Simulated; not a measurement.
# Pb4Sr12O4, BLYP: a self-consistent calculation at fixed positions

Program: an electronic-structure code (development build), plane waves with its own PAW datasets. The cell is strained, with displaced atoms. It was generated, and needn't be a real material.

## Input

Lengths are in Å, energies in eV and positions fractional. Keys for the starting density, mixing and convergence are left out.

```yaml
crystal:
  lattice:
    - [10.492508, 5.300237, -0.076279]
    - [0.003256, 10.593962, -0.052285]
    - [-0.025069, -0.026142, 5.285688]
  atoms:
    - { symbol: Pb, position: [0.255697, 0.147854, 0.546375] }
    - { symbol: Pb, position: [0.256061, 0.616915, 0.479607] }
    - { symbol: Pb, position: [0.764966, 0.384282, 0.439625] }
    - { symbol: Pb, position: [0.738215, 0.860365, 0.561131] }
    - { symbol: Sr, position: [0.243856, 0.388145, 0.012434] }
    - { symbol: Sr, position: [0.231581, 0.880902, 0.049583] }
    - { symbol: Sr, position: [0.755862, 0.13978, 0.072132] }
    - { symbol: Sr, position: [0.722194, 0.641503, 0.01571] }
    - { symbol: Sr, position: [0.991779, 0.229199, 0.015331] }
    - { symbol: Sr, position: [0.009617, 0.764326, 0.061716] }
    - { symbol: Sr, position: [0.497731, 0.965299, 0.912039] }
    - { symbol: Sr, position: [0.510939, 0.502198, 0.031901] }
    - { symbol: Sr, position: [0.000313, 0.023082, 0.485393] }
    - { symbol: Sr, position: [0.000952, 0.521127, 0.493171] }
    - { symbol: Sr, position: [0.51732, 0.271825, 0.429992] }
    - { symbol: Sr, position: [0.498413, 0.764889, 0.487592] }
    - { symbol: O, position: [0.015279, 0.99904, 0.973077] }
    - { symbol: O, position: [0.980427, 0.458146, 0.990939] }
    - { symbol: O, position: [0.497469, 0.236416, 0.965828] }
    - { symbol: O, position: [0.48397, 0.725523, 0.022444] }
kpoints:
  mp_grid: { grid: [2, 2, 4], shift: [0.0, 0.0, 0.0] }
magnetization:
  spin_polarized: false
scf:
  occupations: { method: fermi_dirac }
  lower_state_search: "off"
hamiltonian:
  pseudopotentials: { kind: paw }
  xc: blyp
basis:
  ecutwfc: 420
```

## Result

- Free energy: -92710.3091 eV per cell, -4635.5155 eV per atom (its zero depends on the PAW datasets)
- Energy extrapolated to zero smearing: -92710.2771 eV per cell
- Valence electrons: 200
- k-points at the start of the run: 12
- Spin: not polarised

Electrons near each atom are the smooth valence density's integral over a sphere (radii in Å: Pb 1.40, Sr 1.40, O 0.95). The spheres may overlap, only waves up to 11 Å⁻¹ are summed, and the values aren't ionic charges.

| Atom | Electrons |
|---|---|
| Pb 1 | 12.13 |
| Pb 2 | 12.17 |
| Pb 3 | 12.21 |
| Pb 4 | 12.16 |
| Sr 5 | 8.03 |
| Sr 6 | 8.14 |
| Sr 7 | 8.08 |
| Sr 8 | 8.09 |
| Sr 9 | 8.19 |
| Sr 10 | 8.06 |
| Sr 11 | 8.11 |
| Sr 12 | 8.17 |
| Sr 13 | 8.09 |
| Sr 14 | 8.03 |
| Sr 15 | 8.07 |
| Sr 16 | 8.10 |
| O 17 | 5.68 |
| O 18 | 5.55 |
| O 19 | 5.54 |
| O 20 | 5.66 |

Long-wave Fourier components of the smooth valence density, as the integral over the cell of the density times exp(-iG·r), in electrons:

| h k l | d, Å | Re | Im |
|---|---|---|---|
| 1 0 0 | 10.491 | -0.57 | 0.54 |
| 1 1 0 | 9.459 | 3.29 | -7.29 |
| 0 1 0 | 9.454 | -2.35 | 0.42 |
| 2 1 0 | 5.838 | 9.43 | -2.16 |
| 1 -1 0 | 5.835 | 2.89 | 4.40 |
| 1 2 0 | 5.297 | 5.51 | -5.05 |
| 0 0 1 | 5.285 | 6.00 | -9.05 |
| 2 0 0 | 5.245 | 6.60 | -2.99 |
| 1 0 -1 | 4.738 | -2.42 | 3.06 |
| 2 2 0 | 4.729 | 4.50 | 1.35 |
| 0 2 0 | 4.727 | -4.62 | 2.21 |
| 1 0 1 | 4.702 | 3.63 | -3.21 |
| 1 1 -1 | 4.640 | 6.67 | 14.2 |
| 0 1 -1 | 4.622 | 4.60 | -11.7 |

This state isn't known to be the ground state.
